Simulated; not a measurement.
# Na2Cl8Mn2Fe, r2SCAN: a self-consistent calculation at fixed positions

Program: an electronic-structure code (development build), plane waves with its own PAW datasets. The cell is a crystal's, with a point defect. It was generated, and needn't be a real material.

## Input

Lengths are in Å, energies in eV and positions fractional. Keys for the starting density, mixing and convergence are left out.

```yaml
crystal:
  lattice:
    - [7.430634, 0.087577, -0.136492]
    - [-3.639473, 6.440585, -0.0125]
    - [-3.809577, 2.036011, 6.629515]
  atoms:
    - { symbol: Na, position: [0.169778, 0.848462, 0.489319] }
    - { symbol: Na, position: [0.858032, 0.164209, 0.550631] }
    - { symbol: Cl, position: [0.924538, 0.117657, 0.203826] }
    - { symbol: Cl, position: [0.870031, 0.549792, 0.211367] }
    - { symbol: Cl, position: [0.400034, 0.058241, 0.214569] }
    - { symbol: Cl, position: [0.114785, 0.890353, 0.81385] }
    - { symbol: Cl, position: [0.611588, 0.915284, 0.809846] }
    - { symbol: Cl, position: [0.104806, 0.420156, 0.802443] }
    - { symbol: Mn, position: [0.486104, 0.010353, 0.986487] }
    - { symbol: Fe, position: [0.0178, 0.517368, 0.013483] }
    - { symbol: Mn, position: [0.473129, 0.495472, 0.972825] }
    - { symbol: Cl, position: [0.371282, 0.560875, 0.235383] }
    - { symbol: Cl, position: [0.619788, 0.420413, 0.779584] }
kpoints:
  mp_grid: { grid: [3, 3, 3], shift: [0.0, 0.0, 0.0] }
magnetization:
  spin_polarized: false
scf:
  occupations: { method: fermi_dirac }
  lower_state_search: "off"
hamiltonian:
  pseudopotentials: { kind: paw }
  xc: r2scan
basis:
  ecutwfc: 500
```

## Result

- Free energy: -23950.2961 eV per cell, -1842.3305 eV per atom (its zero depends on the PAW datasets)
- Energy extrapolated to zero smearing: -23950.0689 eV per cell
- Valence electrons: 120
- k-points at the start of the run: 14
- Spin: not polarised

Electrons near each atom are the smooth valence density's integral over a sphere (radii in Å: Na 1.40, Cl 1.28, Mn 1.40, Fe 1.40). The spheres may overlap, only waves up to 11 Å⁻¹ are summed, and the values aren't ionic charges.

| Atom | Electrons |
|---|---|
| Na 1 | 8.16 |
| Na 2 | 8.18 |
| Cl 3 | 6.20 |
| Cl 4 | 6.22 |
| Cl 5 | 6.22 |
| Cl 6 | 6.28 |
| Cl 7 | 6.21 |
| Cl 8 | 6.28 |
| Mn 9 | 14.06 |
| Fe 10 | 15.32 |
| Mn 11 | 13.97 |
| Cl 12 | 6.20 |
| Cl 13 | 6.18 |

Long-wave Fourier components of the smooth valence density, as its integral over the cell times exp(-iG·r), in electrons:

| h k l | d, Å | Re | Im |
|---|---|---|---|
| 0 0 1 | 6.583 | 38.6 | 3.34 |
| 0 1 0 | 6.203 | -7.50 | -1.05 |
| 1 -1 -1 | 6.106 | -8.02 | -1.67 |
| 1 0 0 | 6.102 | -2.49 | -6.22 |
| 1 0 -1 | 5.546 | -15.0 | -0.29 |
| 0 1 1 | 5.359 | -20.4 | 1.77 |
| 1 -1 0 | 5.313 | -23.0 | 0.47 |
| 0 1 -1 | 3.974 | -19.4 | -0.71 |
| 1 -1 -2 | 3.942 | -19.9 | -6.00 |
| 1 0 1 | 3.853 | -19.4 | -6.39 |
| 1 1 0 | 3.772 | 1.91 | 0.46 |
| 2 -1 -1 | 3.713 | 1.54 | 4.03 |
| 1 -2 -1 | 3.698 | 3.67 | 2.49 |
| 1 0 -2 | 3.444 | -7.92 | 4.67 |

This state isn't known to be the ground state.
